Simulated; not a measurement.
# Pr2Pd2K2O6, PBE: a self-consistent calculation at fixed positions

Program: an electronic-structure code (development build), plane waves with its own PAW datasets. The cell is strained, with displaced atoms. It was generated, and needn't be a real material.

## Input

Lengths are in Å, energies in eV and positions fractional. Keys for the starting density, mixing and convergence are left out.

```yaml
crystal:
  lattice:
    - [-0.041935, 4.082713, 0.291796]
    - [6.807016, -2.111619, -0.135824]
    - [1.96576, -0.546128, -6.952215]
  atoms:
    - { symbol: Pr, position: [0.645845, 0.279689, 0.938034] }
    - { symbol: Pr, position: [0.344485, 0.694162, 0.079296] }
    - { symbol: Pd, position: [0.013438, 0.012654, 0.216656] }
    - { symbol: Pd, position: [0.972404, 0.986135, 0.777476] }
    - { symbol: K, position: [0.346481, 0.706735, 0.567346] }
    - { symbol: K, position: [0.660611, 0.298789, 0.428411] }
    - { symbol: O, position: [0.813118, 0.6629, 0.859357] }
    - { symbol: O, position: [0.179148, 0.346567, 0.11781] }
    - { symbol: O, position: [0.52588, 0.995868, 0.798681] }
    - { symbol: O, position: [0.509746, 0.009709, 0.189908] }
    - { symbol: O, position: [0.15927, 0.287831, 0.714008] }
    - { symbol: O, position: [0.846692, 0.697097, 0.282336] }
kpoints:
  mp_grid: { grid: [5, 3, 3], shift: [0.5, 0.5, 0.5] }
magnetization:
  spin_polarized: false
scf:
  occupations: { method: fermi_dirac }
  lower_state_search: "off"
hamiltonian:
  pseudopotentials: { kind: paw }
  xc: pbe
basis:
  ecutwfc: 420
```

## Result

- Free energy: -34301.8568 eV per cell, -2858.4881 eV per atom (its zero depends on the PAW datasets)
- Energy extrapolated to zero smearing: -34301.4287 eV per cell
- Valence electrons: 116
- k-points at the start of the run: 23
- Spin: not polarised

Electrons near each atom are the smooth valence density's integral over a sphere (radii in Å: Pr 1.40, Pd 1.40, K 1.40, O 0.95). The spheres may overlap, only waves up to 11 Å⁻¹ are summed, and the values aren't ionic charges.

| Atom | Electrons |
|---|---|
| Pr 1 | 10.50 |
| Pr 2 | 10.42 |
| Pd 3 | 17.50 |
| Pd 4 | 17.69 |
| K 5 | 7.89 |
| K 6 | 7.90 |
| O 7 | 5.59 |
| O 8 | 5.63 |
| O 9 | 5.70 |
| O 10 | 5.70 |
| O 11 | 5.61 |
| O 12 | 5.61 |

Long-wave Fourier components of the smooth valence density, as its integral over the cell times exp(-iG·r), in electrons:

| h k l | d, Å | Re | Im |
|---|---|---|---|
| 0 0 1 | 6.900 | 20.7 | -0.42 |
| 0 1 0 | 6.532 | 24.4 | -0.41 |
| 0 1 1 | 5.553 | 8.06 | 0.40 |
| 0 1 -1 | 4.209 | 2.82 | -2.56 |
| 1 0 0 | 3.889 | 11.3 | 2.23 |
| 1 -1 0 | 3.845 | 12.0 | 2.41 |
| 1 -1 -1 | 3.723 | 5.41 | -0.19 |
| 1 0 -1 | 3.478 | 4.59 | 0.23 |
| 0 1 2 | 3.462 | -27.2 | -2.57 |
| 0 0 2 | 3.450 | -24.7 | -2.45 |
| 0 2 1 | 3.320 | 1.66 | -1.98 |
| 1 0 1 | 3.304 | -0.78 | 0.11 |
| 0 2 0 | 3.266 | 2.21 | -2.18 |
| 1 -1 1 | 3.084 | 0.35 | 2.28 |

This state isn't known to be the ground state.
